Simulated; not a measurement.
# Mn4Sn2, PBE: a self-consistent calculation at fixed positions

Program: an electronic-structure code (development build), plane waves with its own PAW datasets. The cell matches entry 1539192 of the Crystallography Open Database, at 1.050 times its volume per atom.

## Input

Lengths are in Å, energies in eV and positions fractional. Keys for the starting density, mixing and convergence are left out.

```yaml
crystal:
  lattice:
    - [2.225621, 3.854888, 0.0]
    - [-2.225621, 3.854888, 0.0]
    - [0.0, 0.0, 5.58946]
  atoms:
    - { symbol: Mn, position: [0.0, 0.0, 0.0] }
    - { symbol: Mn, position: [0.0, 0.0, 0.5] }
    - { symbol: Sn, position: [0.3333, 0.3334, 0.25] }
    - { symbol: Sn, position: [0.6666, 0.6667, 0.75] }
    - { symbol: Mn, position: [0.3333, 0.3334, 0.75] }
    - { symbol: Mn, position: [0.6666, 0.6667, 0.25] }
kpoints:
  mp_grid: { grid: [5, 5, 3], shift: [0.0, 0.0, 0.5] }
magnetization:
  spin_polarized: false
scf:
  occupations: { method: cold, width: 0.0414 }
  lower_state_search: "off"
hamiltonian:
  pseudopotentials: { kind: paw }
  xc: pbe
basis:
  ecutwfc: 420
```

## Result

- Free energy: -27639.4224 eV per cell, -4606.5704 eV per atom (its zero depends on the PAW datasets)
- Energy extrapolated to zero smearing: -27639.4191 eV per cell
- Valence electrons: 88
- k-points at the start of the run: 18
- Spin: not polarised

Electrons near each atom are the smooth valence density's integral over a sphere (radii in Å: Mn 1.40, Sn 1.40). The spheres may overlap, only waves up to 11 Å⁻¹ are summed, and the values aren't ionic charges.

| Atom | Electrons |
|---|---|
| Mn 1 | 14.29 |
| Mn 2 | 14.29 |
| Sn 3 | 12.49 |
| Sn 4 | 12.49 |
| Mn 5 | 14.57 |
| Mn 6 | 14.57 |

Long-wave Fourier components of the smooth valence density, as its integral over the cell times exp(-iG·r), in electrons:

| h k l | d, Å | Re | Im |
|---|---|---|---|
| 0 1 0 | 3.855 | 2.02 | 0.01 |
| 1 0 0 | 3.855 | 2.02 | -0.01 |
| 1 1 0 | 3.855 | 2.04 | 0.00 |
| 0 1 1 | 3.173 | 3.89 | 0.00 |
| 0 1 -1 | 3.173 | -3.89 | 0.00 |
| 1 0 1 | 3.173 | 3.89 | 0.00 |
| 1 0 -1 | 3.173 | -3.89 | 0.00 |
| 1 1 1 | 3.173 | -3.89 | 0.00 |
| 1 1 -1 | 3.173 | 3.89 | 0.00 |
| 0 0 2 | 2.795 | -15.5 | 0.00 |
| 0 1 2 | 2.263 | 31.3 | 0.00 |
| 0 1 -2 | 2.263 | 31.3 | 0.00 |
| 1 0 2 | 2.263 | 31.3 | 0.00 |
| 1 0 -2 | 2.263 | 31.3 | 0.00 |

This state isn't known to be the ground state.
